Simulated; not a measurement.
# SmCu5, PBE: a self-consistent calculation at fixed positions

Program: an electronic-structure code (development build), plane waves with its own PAW datasets. The cell is a slab in vacuum. It was generated, and needn't be a real material.

## Input

Lengths are in Å, energies in eV and positions fractional. Keys for the starting density, mixing and convergence are left out.

```yaml
crystal:
  lattice:
    - [4.132996, 0.0, 0.0]
    - [0.112337, 5.209551, 0.0]
    - [0.0, 0.0, 12.132937]
  atoms:
    - { symbol: Sm, position: [0.966677, 0.424635, 0.302563] }
    - { symbol: Cu, position: [0.99621, 0.411831, 0.063025] }
    - { symbol: Cu, position: [0.988192, 0.912298, 0.180502] }
    - { symbol: Cu, position: [0.52818, 0.653627, 0.124053] }
    - { symbol: Cu, position: [0.453281, 0.925563, 0.299068] }
    - { symbol: Cu, position: [0.451742, 0.149377, 0.130825] }
kpoints:
  mp_grid: { grid: [4, 4, 1], shift: [0.5, 0.5, 0.0] }
magnetization:
  spin_polarized: false
scf:
  occupations: { method: fermi_dirac }
  lower_state_search: "off"
hamiltonian:
  pseudopotentials: { kind: paw }
  xc: pbe
basis:
  ecutwfc: 420
```

## Result

- Free energy: -41363.3881 eV per cell, -6893.8980 eV per atom (its zero depends on the PAW datasets)
- Energy extrapolated to zero smearing: -41362.9036 eV per cell
- Valence electrons: 111
- k-points at the start of the run: 8
- Spin: not polarised

Electrons near each atom are the smooth valence density's integral over a sphere (radii in Å: Sm 1.40, Cu 1.40). The spheres may overlap, only waves up to 11 Å⁻¹ are summed, and the values aren't ionic charges.

| Atom | Electrons |
|---|---|
| Sm 1 | 13.62 |
| Cu 2 | 18.31 |
| Cu 3 | 18.60 |
| Cu 4 | 18.51 |
| Cu 5 | 18.44 |
| Cu 6 | 18.55 |

Long-wave Fourier components of the smooth valence density, as its integral over the cell times exp(-iG·r), in electrons:

| h k l | d, Å | Re | Im |
|---|---|---|---|
| 0 0 1 | 12.133 | 40.5 | -83.0 |
| 0 0 2 | 6.066 | -25.1 | -43.1 |
| 0 1 0 | 5.210 | 4.81 | 2.38 |
| 0 1 1 | 4.787 | -2.00 | -16.8 |
| 0 1 -1 | 4.787 | -14.9 | 7.89 |
| 1 0 0 | 4.132 | -3.93 | -2.85 |
| 0 0 3 | 4.044 | -11.5 | -16.7 |
| 0 1 2 | 3.952 | -23.8 | -10.7 |
| 0 1 -2 | 3.952 | -22.7 | -13.8 |
| 1 0 1 | 3.911 | -1.38 | 6.69 |
| 1 0 -1 | 3.911 | 3.89 | -6.03 |
| 1 0 2 | 3.415 | 6.87 | 6.20 |
| 1 0 -2 | 3.415 | 5.63 | -2.35 |
| 1 1 0 | 3.272 | -24.4 | -20.4 |

This state isn't known to be the ground state.
